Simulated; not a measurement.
# CrF6K2Na, r2SCAN +U: a self-consistent calculation at fixed positions

Program: an electronic-structure code (development build), plane waves with its own PAW datasets. The cell matches entry 1518171 of the Crystallography Open Database, at 1.014 times its volume per atom.

## Input

Lengths are in Å, energies in eV and positions fractional. Keys for the starting density, mixing and convergence are left out.

```yaml
crystal:
  lattice:
    - [0.0, 4.15676208, 4.15676208]
    - [4.15676208, 0.0, 4.15676208]
    - [4.15676208, 4.15676208, 0.0]
  atoms:
    - { symbol: Cr, position: [0.0, 0.0, 0.0] }
    - { symbol: F, position: [0.7707, 0.2293, 0.2293] }
    - { symbol: F, position: [0.2293, 0.7707, 0.2293] }
    - { symbol: F, position: [0.2293, 0.7707, 0.7707] }
    - { symbol: F, position: [0.7707, 0.2293, 0.7707] }
    - { symbol: F, position: [0.2293, 0.2293, 0.7707] }
    - { symbol: F, position: [0.7707, 0.7707, 0.2293] }
    - { symbol: K, position: [0.25, 0.25, 0.25] }
    - { symbol: K, position: [0.75, 0.75, 0.75] }
    - { symbol: Na, position: [0.5, 0.5, 0.5] }
kpoints:
  mp_grid: { grid: [4, 4, 4], shift: [0.0, 0.0, 0.0] }
magnetization:
  spin_polarized: true
scf:
  occupations: { method: fermi_dirac }
hamiltonian:
  pseudopotentials: { kind: paw }
  xc: r2scan
  hubbard:
    projectors: all-electron-ortho-atomic
    sites: [{ species: Cr, l: d, u_eff: 2.55 }]
basis:
  ecutwfc: 500
```

## Result

- Free energy: -12827.8273 eV per cell, -1282.7827 eV per atom (its zero depends on the PAW datasets)
- Energy extrapolated to zero smearing: -12827.8273 eV per cell
- Valence electrons: 83
- k-points at the start of the run: 8
- Spin: collinear
- Total spin moment of the cell: about 3.0 μB

Electrons near each atom are the smooth valence density's integral over a sphere (radii in Å: Cr 1.40, F 0.96, K 1.40, Na 1.40). The spheres may overlap, only waves up to 11 Å⁻¹ are summed, and the values aren't ionic charges. The spin moments are the program's own, from other spheres that don't overlap.

| Atom | Electrons | Spin moment, μB |
|---|---|---|
| Cr 1 | 14.32 | 2.41 |
| F 2 | 6.77 | 0.01 |
| F 3 | 6.77 | 0.01 |
| F 4 | 6.77 | 0.01 |
| F 5 | 6.77 | 0.01 |
| F 6 | 6.77 | 0.01 |
| F 7 | 6.77 | 0.01 |
| K 8 | 7.81 | 0.00 |
| K 9 | 7.81 | 0.00 |
| Na 10 | 8.48 | 0.00 |

Eigenvalues of the Hubbard occupation matrices (spin up; spin down):

- Cr 1 3d: 0.24 0.24 0.98 0.98 0.98; 0.08 0.08 0.08 0.19 0.19

Long-wave Fourier components of the smooth valence density, as its integral over the cell times exp(-iG·r), in electrons:

| h k l | d, Å | Re | Im |
|---|---|---|---|
| 0 0 1 | 4.800 | 8.71 | 0.00 |
| 0 1 0 | 4.800 | 8.71 | 0.00 |
| 1 0 0 | 4.800 | 8.71 | 0.00 |
| 1 1 1 | 4.800 | 8.71 | 0.00 |
| 0 1 1 | 4.157 | 18.5 | 0.00 |
| 1 0 1 | 4.157 | 18.5 | 0.00 |
| 1 1 0 | 4.157 | 18.5 | 0.00 |
| 0 1 -1 | 2.939 | 15.3 | 0.00 |
| 1 0 -1 | 2.939 | 15.3 | 0.00 |
| 1 1 2 | 2.939 | 15.3 | 0.00 |
| 1 -1 0 | 2.939 | 15.3 | 0.00 |
| 1 2 1 | 2.939 | 15.3 | 0.00 |
| 2 1 1 | 2.939 | 15.3 | 0.00 |
| 0 1 2 | 2.507 | 0.76 | 0.00 |

This state isn't known to be the ground state.
